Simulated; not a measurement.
# AgLi2K, r2SCAN: a self-consistent calculation at fixed positions

Program: an electronic-structure code (development build), plane waves with its own PAW datasets. The cell is a known structure type with other elements put in, then strained and with its atoms displaced. It was generated, and needn't be a real material.

## Input

Lengths are in Å, energies in eV and positions fractional. Keys for the starting density, mixing and convergence are left out.

```yaml
crystal:
  lattice:
    - [-0.081336, 3.325918, 3.33805]
    - [3.391814, -0.106477, 3.363191]
    - [3.458627, 3.417871, -0.17329]
  atoms:
    - { symbol: Ag, position: [0.74232, 0.752226, 0.728728] }
    - { symbol: Li, position: [0.256454, 0.281394, 0.212586] }
    - { symbol: K, position: [0.957759, 0.987496, 0.044483] }
    - { symbol: Li, position: [0.494185, 0.549648, 0.483563] }
kpoints:
  mp_grid: { grid: [5, 5, 5], shift: [0.0, 0.0, 0.0] }
magnetization:
  spin_polarized: false
scf:
  occupations: { method: fermi_dirac }
  lower_state_search: "off"
hamiltonian:
  pseudopotentials: { kind: paw }
  xc: r2scan
basis:
  ecutwfc: 500
```

## Result

- Free energy: -9555.2424 eV per cell, -2388.8106 eV per atom (its zero depends on the PAW datasets)
- Energy extrapolated to zero smearing: -9555.2141 eV per cell
- Valence electrons: 34
- k-points at the start of the run: 63
- Spin: not polarised

Electrons near each atom are the smooth valence density's integral over a sphere (radii in Å: Ag 1.40, Li 1.40, K 1.40). The spheres may overlap, only waves up to 11 Å⁻¹ are summed, and the values aren't ionic charges.

| Atom | Electrons |
|---|---|
| Ag 1 | 18.08 |
| Li 2 | 2.49 |
| K 3 | 8.00 |
| Li 4 | 2.63 |

Long-wave Fourier components of the smooth valence density, as its integral over the cell times exp(-iG·r), in electrons:

| h k l | d, Å | Re | Im |
|---|---|---|---|
| 0 0 1 | 4.102 | 2.34 | 11.1 |
| 0 1 0 | 3.999 | 3.93 | 14.1 |
| 1 0 0 | 3.958 | 3.01 | 14.3 |
| 1 1 1 | 3.835 | 6.45 | -11.7 |
| 0 1 1 | 3.463 | -8.27 | -3.25 |
| 1 1 0 | 3.431 | -8.49 | 1.28 |
| 1 0 1 | 3.421 | -7.91 | -2.65 |
| 0 1 -1 | 2.496 | 17.5 | -1.46 |
| 1 0 -1 | 2.492 | 17.5 | 0.70 |
| 1 -1 0 | 2.441 | 17.6 | 2.22 |
| 1 1 2 | 2.426 | 17.1 | 2.50 |
| 1 2 1 | 2.386 | 17.1 | 1.08 |
| 2 1 1 | 2.355 | 16.8 | 3.16 |
| 1 1 -1 | 2.128 | 1.48 | 10.1 |

This state isn't known to be the ground state.
